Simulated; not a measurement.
# Li2AgAl, ωPBEh: a self-consistent calculation at fixed positions

Program: an electronic-structure code (development build), plane waves with its own PAW datasets. The cell is strained, with displaced atoms. It was generated, and needn't be a real material.

## Input

Lengths are in Å, energies in eV and positions fractional. Keys for the starting density, mixing and convergence are left out.

```yaml
crystal:
  lattice:
    - [0.000919, 3.100049, 3.098574]
    - [3.095143, 0.00189, 3.097604]
    - [3.096428, 3.100364, 0.000605]
  atoms:
    - { symbol: Li, position: [0.483447, 0.501812, 0.496983] }
    - { symbol: Ag, position: [0.710925, 0.749138, 0.750371] }
    - { symbol: Al, position: [0.96228, 0.991923, 0.033708] }
    - { symbol: Li, position: [0.247955, 0.231169, 0.241601] }
kpoints:
  mp_grid: { grid: [3, 3, 3], shift: [0, 0, 0] }
magnetization:
  spin_polarized: false
scf:
  occupations: { method: fermi_dirac }
hamiltonian:
  pseudopotentials: { kind: paw }
  xc: wpbeh
basis:
  ecutwfc: 420
```

## Result

The hybrid ran on the mesh above. Its free energy and density were then corrected to a 5×5×5 mesh, by adding the change that a PBE run showed between the two meshes.

- Free energy: -8540.1084 eV per cell, -2135.0271 eV per atom (its zero depends on the PAW datasets)
- Valence electrons: 28
- k-points at the start of the run: 14
- Spin: not polarised

Electrons near each atom are the smooth valence density's integral over a sphere (radii in Å: Li 1.40, Ag 1.40, Al 1.40). The spheres may overlap, only waves up to 11 Å⁻¹ are summed, and the values aren't ionic charges.

| Atom | Electrons |
|---|---|
| Li 1 | 2.90 |
| Ag 2 | 18.24 |
| Al 3 | 2.07 |
| Li 4 | 2.89 |

Long-wave Fourier components of the smooth valence density, as the integral over the cell of the density times exp(-iG·r), in electrons:

| h k l | d, Å | Re | Im |
|---|---|---|---|
| 1 1 1 | 3.578 | 1.95 | -11.8 |
| 0 0 1 | 3.577 | -1.05 | 11.8 |
| 1 0 0 | 3.576 | -4.61 | 11.6 |
| 0 1 0 | 3.575 | -0.99 | 12.1 |
| 1 0 1 | 3.099 | -12.0 | -2.99 |
| 1 1 0 | 3.098 | -12.0 | -3.12 |
| 0 1 1 | 3.095 | -12.3 | -0.46 |
| 2 1 1 | 2.192 | 11.2 | 5.04 |
| 1 1 2 | 2.191 | 12.0 | 2.84 |
| 0 1 -1 | 2.190 | 12.4 | 0.12 |
| 1 0 -1 | 2.190 | 12.1 | 2.33 |
| 1 2 1 | 2.189 | 12.0 | 2.95 |
| 1 -1 0 | 2.189 | 12.1 | 2.22 |
| 2 1 2 | 1.869 | -4.75 | 4.88 |

This state isn't known to be the ground state.
